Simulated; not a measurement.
# Hg2Cl4, PBE: a self-consistent calculation at fixed positions

Program: an electronic-structure code (development build), plane waves with its own PAW datasets. The cell is a known structure type with other elements put in, at an estimated volume. It was generated, and needn't be a real material.

## Input

Lengths are in Å, energies in eV and positions fractional. Keys for the starting density, mixing and convergence are left out.

```yaml
crystal:
  lattice:
    - [2.231165, 3.272693, 0.0]
    - [2.231165, -3.272693, 0.0]
    - [0.0, 0.0, -11.896359]
  atoms:
    - { symbol: Hg, position: [0.334, 0.666, 0.0] }
    - { symbol: Hg, position: [0.666, 0.334, 0.5] }
    - { symbol: Cl, position: [0.056, 0.944, 0.868] }
    - { symbol: Cl, position: [0.944, 0.056, 0.368] }
    - { symbol: Cl, position: [0.389, 0.611, 0.632] }
    - { symbol: Cl, position: [0.611, 0.389, 0.132] }
kpoints:
  mp_grid: { grid: [5, 5, 2], shift: [0.5, 0.5, 0.0] }
magnetization:
  spin_polarized: false
scf:
  occupations: { method: fermi_dirac, width: 0.0252 }
  lower_state_search: "off"
hamiltonian:
  pseudopotentials: { kind: paw }
  xc: pbe
basis:
  ecutwfc: 420
```

## Result

- Free energy: -31948.5372 eV per cell, -5324.7562 eV per atom (its zero depends on the PAW datasets)
- Energy extrapolated to zero smearing: -31948.5372 eV per cell
- Valence electrons: 68
- k-points at the start of the run: 18
- Spin: not polarised

Electrons near each atom are the smooth valence density's integral over a sphere (radii in Å: Hg 1.40, Cl 1.28). The spheres may overlap, only waves up to 11 Å⁻¹ are summed, and the values aren't ionic charges.

| Atom | Electrons |
|---|---|
| Hg 1 | 18.47 |
| Hg 2 | 18.47 |
| Cl 3 | 6.16 |
| Cl 4 | 6.16 |
| Cl 5 | 6.16 |
| Cl 6 | 6.16 |

Long-wave Fourier components of the smooth valence density, as the integral over the cell of the density times exp(-iG·r), in electrons:

| h k l | d, Å | Re | Im |
|---|---|---|---|
| 0 0 2 | 5.948 | 32.6 | 0.00 |
| 0 1 0 | 3.687 | -13.0 | 0.00 |
| 1 0 0 | 3.687 | -13.0 | 0.00 |
| 0 1 1 | 3.522 | -6.13 | 22.4 |
| 0 1 -1 | 3.522 | 6.13 | 22.4 |
| 1 0 1 | 3.522 | 6.13 | -22.4 |
| 1 0 -1 | 3.522 | -6.13 | -22.4 |
| 1 -1 0 | 3.273 | -5.72 | 0.00 |
| 1 -1 1 | 3.155 | -1.79 | 14.3 |
| 1 -1 -1 | 3.155 | 1.79 | 14.3 |
| 0 1 2 | 3.134 | -13.0 | 12.5 |
| 0 1 -2 | 3.134 | -13.0 | -12.5 |
| 1 0 2 | 3.134 | -13.0 | 12.5 |
| 1 0 -2 | 3.134 | -13.0 | -12.5 |

This state isn't known to be the ground state.
